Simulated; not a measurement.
# Ba2BiDyO6, a composed functional: a self-consistent calculation at fixed positions

Program: an electronic-structure code (development build), plane waves with its own PAW datasets. The cell matches entry 2002488 of the Crystallography Open Database, at 1.026 times its volume per atom.

## Input

Lengths are in Å, energies in eV and positions fractional. Keys for the starting density, mixing and convergence are left out.

```yaml
crystal:
  lattice:
    - [0.0, 4.32909846, 4.32909846]
    - [4.32909846, 0.0, 4.32909846]
    - [4.32909846, 4.32909846, 0.0]
  atoms:
    - { symbol: Ba, position: [0.25, 0.25, 0.25] }
    - { symbol: Ba, position: [0.75, 0.75, 0.75] }
    - { symbol: Bi, position: [0.0, 0.0, 0.0] }
    - { symbol: Dy, position: [0.5, 0.5, 0.5] }
    - { symbol: O, position: [0.758, 0.242, 0.242] }
    - { symbol: O, position: [0.242, 0.758, 0.242] }
    - { symbol: O, position: [0.242, 0.758, 0.758] }
    - { symbol: O, position: [0.758, 0.242, 0.758] }
    - { symbol: O, position: [0.242, 0.242, 0.758] }
    - { symbol: O, position: [0.758, 0.758, 0.242] }
kpoints:
  mp_grid: { grid: [4, 4, 4], shift: [0.0, 0.0, 0.0] }
magnetization:
  spin_polarized: false
scf:
  occupations: { method: fermi_dirac }
  lower_state_search: "off"
hamiltonian:
  pseudopotentials: { kind: paw }
  xc:
    exchange: { pbe: { weight: 1.0, kappa: 0.966, mu: 0.1281 } }
    correlation: lyp
basis:
  ecutwfc: 420
```

## Result

- Free energy: -37778.7494 eV per cell, -3777.8749 eV per atom (its zero depends on the PAW datasets)
- Energy extrapolated to zero smearing: -37778.3451 eV per cell
- Valence electrons: 91
- k-points at the start of the run: 8
- Spin: not polarised

Electrons near each atom are the smooth valence density's integral over a sphere (radii in Å: Ba 1.40, Bi 1.40, Dy 1.40, O 0.95). The spheres may overlap, only waves up to 11 Å⁻¹ are summed, and the values aren't ionic charges.

| Atom | Electrons |
|---|---|
| Ba 1 | 7.33 |
| Ba 2 | 7.33 |
| Bi 3 | 13.24 |
| Dy 4 | 18.12 |
| O 5 | 5.65 |
| O 6 | 5.65 |
| O 7 | 5.65 |
| O 8 | 5.65 |
| O 9 | 5.65 |
| O 10 | 5.65 |

Long-wave Fourier components of the smooth valence density, as its integral over the cell times exp(-iG·r), in electrons:

| h k l | d, Å | Re | Im |
|---|---|---|---|
| 0 1 0 | 4.999 | -3.38 | 0.00 |
| 1 0 0 | 4.999 | -3.38 | 0.00 |
| 0 0 1 | 4.999 | -3.38 | 0.00 |
| 1 1 1 | 4.999 | -3.38 | 0.00 |
| 0 1 1 | 4.329 | 25.4 | 0.00 |
| 1 0 1 | 4.329 | 25.4 | 0.00 |
| 1 1 0 | 4.329 | 25.4 | 0.00 |
| 1 2 1 | 3.061 | 18.7 | 0.00 |
| 1 -1 0 | 3.061 | 18.7 | 0.00 |
| 2 1 1 | 3.061 | 18.7 | 0.00 |
| 0 1 -1 | 3.061 | 18.7 | 0.00 |
| 1 0 -1 | 3.061 | 18.7 | 0.00 |
| 1 1 2 | 3.061 | 18.7 | 0.00 |
| 0 2 1 | 2.611 | -5.07 | 0.00 |

This state isn't known to be the ground state.
